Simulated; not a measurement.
# YbHg, PBE +U with spin-orbit coupling: a self-consistent calculation at fixed positions

Program: an electronic-structure code (development build), plane waves with its own PAW datasets. The cell is a known structure type with other elements put in, at an estimated volume. It was generated, and needn't be a real material.

## Input

Lengths are in Å, energies in eV and positions fractional. Keys for the starting density, mixing and convergence are left out.

```yaml
crystal:
  lattice:
    - [3.607759, 0.0, 0.0]
    - [0.0, 3.607759, 0.0]
    - [0.0, 0.0, 3.607759]
  atoms:
    - { symbol: Yb, position: [0.5, 0.5, 0.5], spin: 1, spin_axis: [0.0, 0.0, 1.0] }
    - { symbol: Hg, position: [0.0, 0.0, 0.0] }
kpoints:
  mp_grid: { grid: [5, 5, 5], shift: [0.5, 0.5, 0.5] }
magnetization:
  noncollinear: true
  spin_orbit: true
scf:
  occupations: { method: fermi_dirac }
hamiltonian:
  pseudopotentials: { kind: paw_fr }
  xc: pbe
  hubbard:
    projectors: all-electron-ortho-atomic
    sites: [{ species: Yb, l: f, u_eff: 5.51 }]
basis:
  ecutwfc: 420
```

## Result

- Free energy: -27665.6831 eV per cell, -13832.8415 eV per atom (its zero depends on the PAW datasets)
- Energy extrapolated to zero smearing: -27665.6622 eV per cell
- Valence electrons: 44
- k-points at the start of the run: 18
- Spin: spinor wavefunctions, with every site's spin moment under 0.01 μB

Electrons near each atom are the smooth valence density's integral over a sphere (radii in Å: Yb 1.40, Hg 1.40). The spheres may overlap, only waves up to 11 Å⁻¹ are summed, and the values aren't ionic charges.

| Atom | Electrons |
|---|---|
| Yb 1 | 22.15 |
| Hg 2 | 18.73 |

Eigenvalues of the Hubbard occupation matrices (spin and orbital together):

- Yb 1 4f: 0.99 0.99 0.99 0.99 0.99 0.99 0.99 0.99 1.00 1.00 1.00 1.00 1.00 1.00

Long-wave Fourier components of the smooth valence density, as its integral over the cell times exp(-iG·r), in electrons:

| h k l | d, Å | Re | Im |
|---|---|---|---|
| 0 0 1 | 3.608 | -3.86 | 0.00 |
| 0 1 0 | 3.608 | -3.86 | 0.00 |
| 1 0 0 | 3.608 | -3.86 | 0.00 |
| 0 1 1 | 2.551 | 25.5 | 0.00 |
| 0 1 -1 | 2.551 | 25.5 | 0.00 |
| 1 0 1 | 2.551 | 25.5 | 0.00 |
| 1 0 -1 | 2.551 | 25.5 | 0.00 |
| 1 1 0 | 2.551 | 25.5 | 0.00 |
| 1 -1 0 | 2.551 | 25.5 | 0.00 |
| 1 1 1 | 2.083 | -4.38 | 0.00 |
| 1 1 -1 | 2.083 | -4.38 | 0.00 |
| 1 -1 1 | 2.083 | -4.38 | 0.00 |
| 1 -1 -1 | 2.083 | -4.38 | 0.00 |
| 0 0 2 | 1.804 | 17.0 | 0.00 |

This state isn't known to be the ground state.
